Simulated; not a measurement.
# P4Sr3NdAg4, PBE: a self-consistent calculation at fixed positions

Program: an electronic-structure code (development build), plane waves with its own PAW datasets. The cell is a crystal's, with a point defect. It was generated, and needn't be a real material.

## Input

Lengths are in Å, energies in eV and positions fractional. Keys for the starting density, mixing and convergence are left out.

```yaml
crystal:
  lattice:
    - [6.883846, 3.918638, -0.156748]
    - [-2.166331, 3.696443, 0.155087]
    - [4.234046, 0.27734, 8.12021]
  atoms:
    - { symbol: P, position: [0.074898, 0.601081, 0.215699] }
    - { symbol: P, position: [0.539808, 0.103278, 0.277554] }
    - { symbol: P, position: [0.456079, 0.801083, 0.73182] }
    - { symbol: P, position: [0.936612, 0.448978, 0.788087] }
    - { symbol: Sr, position: [0.006333, 0.973264, 0.001525] }
    - { symbol: Sr, position: [0.507441, 0.547629, 0.99183] }
    - { symbol: Sr, position: [0.296972, 0.756979, 0.503362] }
    - { symbol: Nd, position: [0.768548, 0.162222, 0.50684] }
    - { symbol: Ag, position: [0.344581, 0.332426, 0.705161] }
    - { symbol: Ag, position: [0.82662, 0.840937, 0.759622] }
    - { symbol: Ag, position: [0.197136, 0.09771, 0.237875] }
    - { symbol: Ag, position: [0.742013, 0.601811, 0.209955] }
kpoints:
  mp_grid: { grid: [3, 4, 2], shift: [0.0, 0.5, 0.0] }
magnetization:
  spin_polarized: false
scf:
  occupations: { method: fermi_dirac }
  lower_state_search: "off"
hamiltonian:
  pseudopotentials: { kind: paw }
  xc: pbe
basis:
  ecutwfc: 420
```

## Result

- Free energy: -51352.1647 eV per cell, -4279.3471 eV per atom (its zero depends on the PAW datasets)
- Energy extrapolated to zero smearing: -51351.7578 eV per cell
- Valence electrons: 140
- k-points at the start of the run: 12
- Spin: not polarised

Electrons near each atom are the smooth valence density's integral over a sphere (radii in Å: P 1.39, Sr 1.40, Nd 1.40, Ag 1.40). The spheres may overlap, only waves up to 11 Å⁻¹ are summed, and the values aren't ionic charges.

| Atom | Electrons |
|---|---|
| P 1 | 4.63 |
| P 2 | 4.44 |
| P 3 | 4.77 |
| P 4 | 5.06 |
| Sr 5 | 8.14 |
| Sr 6 | 8.07 |
| Sr 7 | 8.15 |
| Nd 8 | 11.47 |
| Ag 9 | 18.35 |
| Ag 10 | 18.50 |
| Ag 11 | 18.25 |
| Ag 12 | 18.15 |

Long-wave Fourier components of the smooth valence density, as its integral over the cell times exp(-iG·r), in electrons:

| h k l | d, Å | Re | Im |
|---|---|---|---|
| 0 0 1 | 8.255 | -0.95 | 0.94 |
| 1 0 0 | 7.250 | 1.56 | 5.42 |
| 1 0 1 | 7.030 | 4.72 | -2.25 |
| 1 0 -1 | 4.605 | 8.73 | 10.0 |
| 1 0 2 | 4.437 | -8.61 | 5.64 |
| 0 1 0 | 4.213 | 4.19 | 3.50 |
| 0 0 2 | 4.128 | -39.3 | -15.9 |
| 0 1 -1 | 4.070 | -4.10 | 11.9 |
| 2 0 1 | 3.958 | -21.1 | 1.64 |
| 1 -1 1 | 3.779 | -0.35 | -1.28 |
| 1 1 0 | 3.746 | -6.43 | -0.05 |
| 2 0 0 | 3.625 | -32.2 | 18.6 |
| 1 -1 0 | 3.547 | 38.8 | -11.8 |
| 2 0 2 | 3.515 | 30.1 | 3.41 |

This state isn't known to be the ground state.
